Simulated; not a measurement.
# Cr2F10Ag2, PBE: a self-consistent calculation at fixed positions

Program: an electronic-structure code (development build), plane waves with its own PAW datasets. The cell is a known structure type with other elements put in, at an estimated volume. It was generated, and needn't be a real material.

## Input

Lengths are in Å, energies in eV and positions fractional. Keys for the starting density, mixing and convergence are left out.

```yaml
crystal:
  lattice:
    - [4.364721, 3.136977, 0.0]
    - [4.364721, -3.136977, 0.0]
    - [3.184002, 0.0, -6.571792]
  atoms:
    - { symbol: Cr, position: [0.0, 0.0, 0.0] }
    - { symbol: Cr, position: [0.0, 0.0, 0.5] }
    - { symbol: F, position: [0.7497, 0.7957, 0.1174] }
    - { symbol: F, position: [0.2043, 0.2503, 0.3826] }
    - { symbol: F, position: [0.2503, 0.2043, 0.8826] }
    - { symbol: F, position: [0.7957, 0.7497, 0.6174] }
    - { symbol: Ag, position: [0.5426, 0.4574, 0.75] }
    - { symbol: Ag, position: [0.4574, 0.5426, 0.25] }
    - { symbol: F, position: [0.7163, 0.3031, 0.0291] }
    - { symbol: F, position: [0.6969, 0.2837, 0.4709] }
    - { symbol: F, position: [0.2837, 0.6969, 0.9709] }
    - { symbol: F, position: [0.3031, 0.7163, 0.5291] }
    - { symbol: F, position: [0.9279, 0.0721, 0.75] }
    - { symbol: F, position: [0.0721, 0.9279, 0.25] }
kpoints:
  mp_grid: { grid: [4, 4, 3], shift: [0.5, 0.5, 0.5] }
magnetization:
  spin_polarized: false
scf:
  occupations: { method: fermi_dirac }
  lower_state_search: "off"
hamiltonian:
  pseudopotentials: { kind: paw }
  xc: pbe
basis:
  ecutwfc: 420
```

## Result

- Free energy: -30018.3819 eV per cell, -2144.1701 eV per atom (its zero depends on the PAW datasets)
- Energy extrapolated to zero smearing: -30018.0770 eV per cell
- Valence electrons: 136
- k-points at the start of the run: 16
- Spin: not polarised

Electrons near each atom are the smooth valence density's integral over a sphere (radii in Å: Cr 1.40, F 0.96, Ag 1.40). The spheres may overlap, only waves up to 11 Å⁻¹ are summed, and the values aren't ionic charges.

| Atom | Electrons |
|---|---|
| Cr 1 | 15.09 |
| Cr 2 | 15.09 |
| F 3 | 6.73 |
| F 4 | 6.73 |
| F 5 | 6.73 |
| F 6 | 6.73 |
| Ag 7 | 18.02 |
| Ag 8 | 18.02 |
| F 9 | 6.72 |
| F 10 | 6.72 |
| F 11 | 6.72 |
| F 12 | 6.72 |
| F 13 | 6.77 |
| F 14 | 6.77 |

Long-wave Fourier components of the smooth valence density, as its integral over the cell times exp(-iG·r), in electrons:

| h k l | d, Å | Re | Im |
|---|---|---|---|
| 0 1 0 | 4.902 | 0.34 | 0.00 |
| 1 0 0 | 4.902 | 0.34 | 0.00 |
| 0 1 1 | 4.571 | 10.2 | 0.00 |
| 1 0 1 | 4.571 | -10.2 | 0.00 |
| 1 1 0 | 3.928 | 63.3 | 0.00 |
| 0 1 -1 | 3.500 | -6.93 | 0.00 |
| 1 0 -1 | 3.500 | 6.93 | 0.00 |
| 1 1 2 | 3.336 | 5.62 | 0.00 |
| 0 0 2 | 3.286 | 4.64 | 0.00 |
| 0 1 2 | 3.155 | 50.7 | 0.00 |
| 1 0 2 | 3.155 | 50.7 | 0.00 |
| 1 -1 0 | 3.137 | 50.3 | 0.00 |
| 1 -1 1 | 2.831 | 6.15 | 0.00 |
| 1 -1 -1 | 2.831 | -6.15 | 0.00 |

This state isn't known to be the ground state.
